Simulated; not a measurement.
# Se8Ho4Cu2K2, r2SCAN: a self-consistent calculation at fixed positions

Program: an electronic-structure code (development build), plane waves with its own PAW datasets. The cell is a slab in vacuum. It was generated, and needn't be a real material.

## Input

Lengths are in Å, energies in eV and positions fractional. Keys for the starting density, mixing and convergence are left out.

```yaml
crystal:
  lattice:
    - [7.490325, 0.0, 0.0]
    - [-0.218692, 13.696915, 0.0]
    - [0.0, 0.0, 15.81761]
  atoms:
    - { symbol: Se, position: [0.214913, 0.754742, 0.131001] }
    - { symbol: Se, position: [0.967671, 0.253961, 0.164063] }
    - { symbol: Se, position: [0.011695, 0.991562, 0.015774] }
    - { symbol: Se, position: [0.006078, 0.49945, 0.011729] }
    - { symbol: Se, position: [0.675192, 0.881362, 0.211839] }
    - { symbol: Se, position: [0.525674, 0.388752, 0.09078] }
    - { symbol: Se, position: [0.533718, 0.11559, 0.076794] }
    - { symbol: Se, position: [0.676176, 0.597549, 0.199228] }
    - { symbol: Ho, position: [0.856674, 0.064986, 0.181741] }
    - { symbol: Ho, position: [0.343594, 0.555986, 0.111273] }
    - { symbol: Ho, position: [0.342825, 0.935964, 0.113948] }
    - { symbol: Ho, position: [0.842056, 0.431792, 0.181407] }
    - { symbol: Cu, position: [0.496413, 0.749368, 0.239759] }
    - { symbol: Cu, position: [0.708204, 0.245666, 0.054282] }
    - { symbol: K, position: [0.800451, 0.747519, 0.048539] }
    - { symbol: K, position: [0.395921, 0.24187, 0.252933] }
kpoints:
  mp_grid: { grid: [3, 2, 1], shift: [0.5, 0.0, 0.0] }
magnetization:
  spin_polarized: false
scf:
  occupations: { method: fermi_dirac }
  lower_state_search: standard
hamiltonian:
  pseudopotentials: { kind: paw }
  xc: r2scan
basis:
  ecutwfc: 500
```

## Result

- Free energy: -105498.0777 eV per cell, -6593.6299 eV per atom (its zero depends on the PAW datasets)
- Energy extrapolated to zero smearing: -105497.3020 eV per cell
- Valence electrons: 268
- k-points at the start of the run: 4
- Spin: not polarised

Electrons near each atom are the smooth valence density's integral over a sphere (radii in Å: Se 1.40, Ho 1.40, Cu 1.40, K 1.40). The spheres may overlap, only waves up to 11 Å⁻¹ are summed, and the values aren't ionic charges.

| Atom | Electrons |
|---|---|
| Se 1 | 15.05 |
| Se 2 | 15.14 |
| Se 3 | 14.85 |
| Se 4 | 14.84 |
| Se 5 | 15.08 |
| Se 6 | 15.09 |
| Se 7 | 15.10 |
| Se 8 | 15.10 |
| Ho 9 | 18.80 |
| Ho 10 | 18.78 |
| Ho 11 | 18.80 |
| Ho 12 | 18.92 |
| Cu 13 | 18.31 |
| Cu 14 | 18.42 |
| K 15 | 7.81 |
| K 16 | 7.78 |

Long-wave Fourier components of the smooth valence density, as its integral over the cell times exp(-iG·r), in electrons:

| h k l | d, Å | Re | Im |
|---|---|---|---|
| 0 0 1 | 15.818 | 162 | -174 |
| 0 1 0 | 13.697 | -1.00 | -1.49 |
| 0 1 1 | 10.354 | 7.24 | -12.1 |
| 0 1 -1 | 10.354 | -9.31 | -14.0 |
| 0 0 2 | 7.909 | -13.4 | -161 |
| 1 0 0 | 7.489 | -20.0 | 38.1 |
| 0 1 2 | 6.849 | -6.73 | -22.1 |
| 0 1 -2 | 6.849 | 8.43 | -27.1 |
| 0 2 0 | 6.848 | 11.8 | 3.83 |
| 1 0 1 | 6.769 | 31.5 | 42.6 |
| 1 0 -1 | 6.769 | -29.6 | -14.3 |
| 1 -1 0 | 6.616 | -32.0 | 18.8 |
| 1 1 0 | 6.527 | 35.4 | -22.9 |
| 0 2 1 | 6.285 | 26.9 | 7.60 |

This state isn't known to be the ground state.
